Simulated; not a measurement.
# BrNC7H4, a composed functional: a self-consistent calculation at fixed positions

Program: an electronic-structure code (development build), plane waves with its own PAW datasets. The cell is a slab in vacuum. It was generated, and needn't be a real material.

## Input

Lengths are in Å, energies in eV and positions fractional. Keys for the starting density, mixing and convergence are left out.

```yaml
crystal:
  lattice:
    - [9.330427, 0.0, 0.0]
    - [0.124212, -3.940175, 0.0]
    - [0.0, 0.0, 19.97464332]
  atoms:
    - { symbol: Br, position: [0.522422, 0.572331, 0.57202982] }
    - { symbol: "N", position: [0.8474, 0.773687, 0.57194796] }
    - { symbol: C, position: [0.085554, 0.066265, 0.57446049] }
    - { symbol: C, position: [0.664689, 0.140697, 0.42732422] }
    - { symbol: C, position: [0.153878, 0.136358, 0.51327792] }
    - { symbol: H, position: [0.619256, 0.041056, 0.46513133] }
    - { symbol: H, position: [0.128543, 0.072434, 0.4763891] }
    - { symbol: C, position: [0.793936, 0.316274, 0.42553951] }
    - { symbol: C, position: [0.285405, 0.307369, 0.51598092] }
    - { symbol: H, position: [0.845177, 0.343011, 0.47073428] }
    - { symbol: H, position: [0.330261, 0.344187, 0.46819257] }
    - { symbol: C, position: [0.345144, 0.380162, 0.57125742] }
    - { symbol: C, position: [0.956812, 0.908064, 0.57416952] }
kpoints:
  mp_grid: { grid: [2, 5, 1], shift: [0.0, 0.0, 0.0] }
magnetization:
  spin_polarized: false
scf:
  occupations: { method: gaussian, width: 0.0209 }
  lower_state_search: "off"
hamiltonian:
  pseudopotentials: { kind: paw }
  xc:
    exchange: { pbe: { weight: 1.0, kappa: 0.868, mu: 0.1436 } }
    correlation: pbe
efield:
  axis: 3
  dipole_correction: true
basis:
  ecutwfc: 420
```

## Result

- Free energy: -4896.4349 eV per cell, -376.6488 eV per atom (its zero depends on the PAW datasets)
- Energy extrapolated to zero smearing: -4896.4349 eV per cell
- Valence electrons: 44
- k-points at the start of the run: 6
- Spin: not polarised

Electrons near each atom are the smooth valence density's integral over a sphere (radii in Å: Br 1.40, N 1.02, C 1.06, H 0.66). The spheres may overlap, only waves up to 11 Å⁻¹ are summed, and the values aren't ionic charges.

| Atom | Electrons |
|---|---|
| Br 1 | 6.18 |
| N 2 | 5.21 |
| C 3 | 4.25 |
| C 4 | 4.12 |
| C 5 | 4.89 |
| H 6 | 1.00 |
| H 7 | 1.30 |
| C 8 | 4.04 |
| C 9 | 4.94 |
| H 10 | 0.88 |
| H 11 | 0.90 |
| C 12 | 4.17 |
| C 13 | 5.00 |

Long-wave Fourier components of the smooth valence density, as its integral over the cell times exp(-iG·r), in electrons:

| h k l | d, Å | Re | Im |
|---|---|---|---|
| 0 0 1 | 19.975 | -40.0 | 6.91 |
| 0 0 2 | 9.987 | 29.3 | -11.9 |
| 1 0 0 | 9.326 | 1.70 | 0.91 |
| 1 0 1 | 8.450 | 1.76 | 1.05 |
| 1 0 -1 | 8.450 | -5.04 | -1.29 |
| 1 0 2 | 6.816 | -4.47 | -4.11 |
| 1 0 -2 | 6.816 | 7.37 | 0.15 |
| 0 0 3 | 6.658 | -15.3 | 13.7 |
| 1 0 3 | 5.419 | 5.95 | 7.36 |
| 1 0 -3 | 5.419 | -8.13 | 1.98 |
| 0 0 4 | 4.994 | 1.89 | -12.2 |
| 2 0 0 | 4.663 | -2.99 | 1.50 |
| 2 0 1 | 4.541 | 0.90 | 3.01 |
| 2 0 -1 | 4.541 | 5.35 | -5.39 |

This state isn't known to be the ground state.
